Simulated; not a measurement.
# La3Ga, PBE0 with spin-orbit coupling: a self-consistent calculation at fixed positions

Program: an electronic-structure code (development build), plane waves with its own PAW datasets. The cell matches entry 1523110 of the Crystallography Open Database, at 1.016 times its volume per atom.

## Input

Lengths are in Å, energies in eV and positions fractional. Keys for the starting density, mixing and convergence are left out.

```yaml
crystal:
  lattice:
    - [5.68928, 0.0, 0.0]
    - [0.0, 5.68928, 0.0]
    - [0.0, 0.0, 5.68928]
  atoms:
    - { symbol: La, position: [0.0, 0.5, 0.5] }
    - { symbol: La, position: [0.5, 0.0, 0.5] }
    - { symbol: La, position: [0.5, 0.5, 0.0] }
    - { symbol: Ga, position: [0.0, 0.0, 0.0] }
kpoints:
  mp_grid: { grid: [2, 2, 2], shift: [0, 0, 0] }
magnetization:
  noncollinear: true
  spin_orbit: true
scf:
  occupations: { method: methfessel_paxton, width: 0.0533 }
hamiltonian:
  pseudopotentials: { kind: paw_fr }
  xc: pbe0
basis:
  ecutwfc: 420
```

## Result

The hybrid ran on the mesh above. Its free energy and density were then corrected to a 3×3×3 mesh, by adding the change that a PBE run showed between the two meshes.

- Free energy: -22537.5187 eV per cell, -5634.3797 eV per atom (its zero depends on the PAW datasets)
- Valence electrons: 46
- k-points at the start of the run: 4
- Spin: spinor wavefunctions, with every site's spin moment under 0.01 μB

Electrons near each atom are the smooth valence density's integral over a sphere (radii in Å: La 1.40, Ga 1.40). The spheres may overlap, only waves up to 11 Å⁻¹ are summed, and the values aren't ionic charges.

| Atom | Electrons |
|---|---|
| La 1 | 8.05 |
| La 2 | 8.05 |
| La 3 | 8.05 |
| Ga 4 | 11.53 |

Long-wave Fourier components of the smooth valence density, as its integral over the cell times exp(-iG·r), in electrons:

| h k l | d, Å | Re | Im |
|---|---|---|---|
| 0 0 1 | 5.689 | 3.71 | 0.00 |
| 0 1 0 | 5.689 | 3.71 | 0.00 |
| 1 0 0 | 5.689 | 3.71 | 0.00 |
| 0 1 1 | 4.023 | 4.71 | 0.00 |
| 0 1 -1 | 4.023 | 4.71 | 0.00 |
| 1 0 1 | 4.023 | 4.71 | 0.00 |
| 1 0 -1 | 4.023 | 4.71 | 0.00 |
| 1 1 0 | 4.023 | 4.71 | 0.00 |
| 1 -1 0 | 4.023 | 4.71 | 0.00 |
| 1 1 1 | 3.285 | 22.8 | 0.00 |
| 1 1 -1 | 3.285 | 22.8 | 0.00 |
| 1 -1 1 | 3.285 | 22.8 | 0.00 |
| 1 -1 -1 | 3.285 | 22.8 | 0.00 |
| 0 0 2 | 2.845 | 19.4 | 0.00 |

A later search on this cell and these settings reached a state 17 meV per atom lower, so the state above isn't the ground state.
